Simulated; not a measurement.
# LaNi2, LDA with spin-orbit coupling: a self-consistent calculation at fixed positions

Program: an electronic-structure code (development build), plane waves with its own PAW datasets. The cell is a known structure type with other elements put in, at an estimated volume. It was generated, and needn't be a real material.

## Input

Lengths are in Å, energies in eV and positions fractional. Keys for the starting density, mixing and convergence are left out.

```yaml
crystal:
  lattice:
    - [2.146895, 3.718532, 0.0]
    - [-2.146895, 3.718532, 0.0]
    - [0.0, 0.0, 3.77399]
  atoms:
    - { symbol: La, position: [0.0, 0.0, 0.0] }
    - { symbol: Ni, position: [0.3333, 0.3334, 0.5], spin: 1.59, spin_axis: [-0.83134, 0.07716, -0.55039] }
    - { symbol: Ni, position: [0.6666, 0.6667, 0.5], spin: 1.59, spin_axis: [-0.04664, 0.10404, 0.99348] }
kpoints:
  mp_grid: { grid: [5, 5, 5], shift: [0.0, 0.0, 0.5] }
magnetization:
  noncollinear: true
  spin_orbit: true
scf:
  occupations: { method: fermi_dirac, width: 0.046 }
hamiltonian:
  pseudopotentials: { kind: paw_fr }
  xc: lda
basis:
  ecutwfc: 420
```

## Result

The moments were held by a constraint that the input above leaves out: spin_locking {"lock_directions": true}.

- Free energy: -17629.0788 eV per cell, -5876.3596 eV per atom (its zero depends on the PAW datasets)
- Energy extrapolated to zero smearing: -17629.0695 eV per cell
- Valence electrons: 47
- k-points at the start of the run: 125
- Spin: spinor wavefunctions, with every site's spin moment under 0.01 μB

Electrons near each atom are the smooth valence density's integral over a sphere (radii in Å: La 1.40, Ni 1.38). The spheres may overlap, only waves up to 11 Å⁻¹ are summed, and the values aren't ionic charges.

| Atom | Electrons |
|---|---|
| La 1 | 8.19 |
| Ni 2 | 17.54 |
| Ni 3 | 17.54 |

Long-wave Fourier components of the smooth valence density, as the integral over the cell of the density times exp(-iG·r), in electrons:

| h k l | d, Å | Re | Im |
|---|---|---|---|
| 0 0 1 | 3.774 | -24.4 | 0.00 |
| 1 1 0 | 3.719 | -9.43 | 0.00 |
| 0 1 0 | 3.719 | -9.44 | 0.00 |
| 1 0 0 | 3.719 | -9.44 | 0.00 |
| 1 1 1 | 2.649 | 15.9 | 0.00 |
| 1 1 -1 | 2.649 | 15.9 | 0.00 |
| 0 1 1 | 2.649 | 15.9 | 0.00 |
| 0 1 -1 | 2.649 | 15.9 | 0.00 |
| 1 0 1 | 2.649 | 15.9 | 0.00 |
| 1 0 -1 | 2.649 | 15.9 | 0.00 |
| 1 2 0 | 2.147 | 24.0 | -0.01 |
| 2 1 0 | 2.147 | 24.0 | 0.01 |
| 1 -1 0 | 2.147 | 24.0 | 0.01 |
| 0 0 2 | 1.887 | 20.9 | 0.00 |
